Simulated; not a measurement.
# SrRuO4, PBE with spin-orbit coupling: a self-consistent calculation at fixed positions

Program: an electronic-structure code (development build), plane waves with its own PAW datasets. The cell is a crystal's, with a point defect. It was generated, and needn't be a real material.

## Input

Lengths are in Å, energies in eV and positions fractional. Keys for the starting density, mixing and convergence are left out.

```yaml
crystal:
  lattice:
    - [0.000111, 3.948578, -3.6e-05]
    - [3.954968, 0.000111, 0.010228]
    - [1.960694, 1.974403, -6.501206]
  atoms:
    - { symbol: Sr, position: [0.143602, 0.144112, 0.706618] }
    - { symbol: Ru, position: [0.503688, 0.517595, 2.3e-05], spin: 2, spin_axis: [0.27726, 0.2792, -0.91933] }
    - { symbol: O, position: [0.493612, 0.014868, 0.996088] }
    - { symbol: O, position: [0.989277, 0.499143, 0.00244] }
    - { symbol: O, position: [0.354451, 0.334241, 0.325452] }
    - { symbol: O, position: [0.661211, 0.65804, 0.677875] }
kpoints:
  mp_grid: { grid: [5, 5, 3], shift: [0.0, 0.5, 0.0] }
magnetization:
  noncollinear: true
  spin_orbit: true
scf:
  occupations: { method: fermi_dirac }
hamiltonian:
  pseudopotentials: { kind: paw_fr }
  xc: pbe
basis:
  ecutwfc: 420
```

## Result

- Free energy: -11692.4948 eV per cell, -1948.7491 eV per atom (its zero depends on the PAW datasets)
- Energy extrapolated to zero smearing: -11692.4390 eV per cell
- Valence electrons: 50
- k-points at the start of the run: 75
- Spin: spinor wavefunctions
- Total spin moment of the cell: about (0.0, -1.2, -0.1) μB

Electrons near each atom are the smooth valence density's integral over a sphere (radii in Å: Sr 1.40, Ru 1.40, O 0.95). The spheres may overlap, only waves up to 11 Å⁻¹ are summed, and the values aren't ionic charges. The spin moments are the program's own, under a smooth weight round each atom that overlaps its neighbours', so an atom can show some of a neighbour's spin and they needn't add up to the total.

| Atom | Electrons | Spin moment (x, y, z), μB |
|---|---|---|
| Sr 1 | 8.02 | 0.00, 0.00, 0.00 |
| Ru 2 | 15.40 | -0.01, -0.30, -0.02 |
| O 3 | 5.63 | 0.00, -0.01, 0.00 |
| O 4 | 5.63 | 0.00, 0.01, 0.00 |
| O 5 | 5.36 | -0.01, -0.76, -0.05 |
| O 6 | 5.51 | 0.00, -0.12, -0.01 |

Long-wave Fourier components of the smooth valence density, as its integral over the cell times exp(-iG·r), in electrons:

| h k l | d, Å | Re | Im |
|---|---|---|---|
| 0 0 1 | 6.506 | 18.0 | 7.83 |
| 0 1 0 | 3.789 | -12.7 | -3.87 |
| 0 1 1 | 3.779 | -12.8 | 5.45 |
| 1 0 1 | 3.779 | -12.5 | 5.08 |
| 1 0 0 | 3.778 | -13.2 | -3.78 |
| 0 0 2 | 3.253 | 9.22 | -2.38 |
| 0 1 -1 | 2.930 | -4.61 | -0.98 |
| 1 0 2 | 2.920 | -4.66 | 0.93 |
| 1 0 -1 | 2.920 | -4.68 | -1.52 |
| 0 1 2 | 2.915 | -4.59 | 2.51 |
| 1 1 1 | 2.794 | 13.0 | -1.46 |
| 1 -1 0 | 2.794 | 13.0 | -0.66 |
| 1 1 0 | 2.571 | -3.93 | -4.86 |
| 1 -1 1 | 2.571 | -4.71 | 3.94 |

This state isn't known to be the ground state.
